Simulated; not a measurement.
# Se6Cr3K3, a composed functional: a self-consistent calculation at fixed positions

Program: an electronic-structure code (development build), plane waves with its own PAW datasets. The cell is a slab in vacuum. It was generated, and needn't be a real material.

## Input

Lengths are in Å, energies in eV and positions fractional. Keys for the starting density, mixing and convergence are left out.

```yaml
crystal:
  lattice:
    - [7.894266, 0.0, 0.0]
    - [1.053549, 3.65036, 0.0]
    - [0.0, 0.0, 21.477655]
  atoms:
    - { symbol: Se, position: [0.200556, 0.495834, 0.05525] }
    - { symbol: Se, position: [0.110344, 0.04423, 0.208065] }
    - { symbol: Se, position: [0.035506, 0.475911, 0.349883] }
    - { symbol: Se, position: [0.751815, 0.726393, 0.135715] }
    - { symbol: Se, position: [0.708448, 0.123208, 0.286203] }
    - { symbol: Se, position: [0.628971, 0.633527, 0.434426] }
    - { symbol: Cr, position: [0.964869, 0.067701, 0.082131] }
    - { symbol: Cr, position: [0.892271, 0.609569, 0.240788] }
    - { symbol: Cr, position: [0.831708, 0.003254, 0.388454] }
    - { symbol: K, position: [0.464569, 0.964925, 0.019152] }
    - { symbol: K, position: [0.425772, 0.318503, 0.162589] }
    - { symbol: K, position: [0.380898, 0.850685, 0.309702] }
kpoints:
  mp_grid: { grid: [3, 5, 1], shift: [0.0, 0.0, 0.0] }
magnetization:
  spin_polarized: false
scf:
  occupations: { method: cold, width: 0.0443 }
  lower_state_search: "off"
hamiltonian:
  pseudopotentials: { kind: paw }
  xc: { exchange: slater, correlation: pbe }
basis:
  ecutwfc: 420
```

## Result

- Free energy: -46389.2251 eV per cell, -3865.7688 eV per atom (its zero depends on the PAW datasets)
- Energy extrapolated to zero smearing: -46389.2246 eV per cell
- Valence electrons: 165
- k-points at the start of the run: 8
- Spin: not polarised

Electrons near each atom are the smooth valence density's integral over a sphere (radii in Å: Se 1.40, Cr 1.40, K 1.40). The spheres may overlap, only waves up to 11 Å⁻¹ are summed, and the values aren't ionic charges.

| Atom | Electrons |
|---|---|
| Se 1 | 15.03 |
| Se 2 | 14.92 |
| Se 3 | 14.98 |
| Se 4 | 14.96 |
| Se 5 | 15.11 |
| Se 6 | 14.80 |
| Cr 7 | 12.83 |
| Cr 8 | 13.33 |
| Cr 9 | 13.18 |
| K 10 | 7.95 |
| K 11 | 7.90 |
| K 12 | 7.87 |

Long-wave Fourier components of the smooth valence density, as its integral over the cell times exp(-iG·r), in electrons:

| h k l | d, Å | Re | Im |
|---|---|---|---|
| 0 0 1 | 21.478 | 14.4 | -114 |
| 0 0 2 | 10.739 | -17.7 | -3.97 |
| 1 0 0 | 7.585 | 25.2 | 24.6 |
| 0 0 3 | 7.159 | 14.3 | -29.0 |
| 1 0 1 | 7.152 | 28.1 | -49.1 |
| 1 0 -1 | 7.152 | -14.5 | 0.03 |
| 1 0 2 | 6.195 | -33.8 | -15.6 |
| 1 0 -2 | 6.195 | 0.91 | -4.29 |
| 0 0 4 | 5.369 | -10.5 | -11.9 |
| 1 0 3 | 5.206 | 11.1 | -9.14 |
| 1 0 -3 | 5.206 | -1.03 | -7.63 |
| 1 0 4 | 4.382 | -25.6 | -25.0 |
| 1 0 -4 | 4.382 | 4.60 | -1.45 |
| 0 0 5 | 4.295 | 4.90 | -16.8 |

This state isn't known to be the ground state.
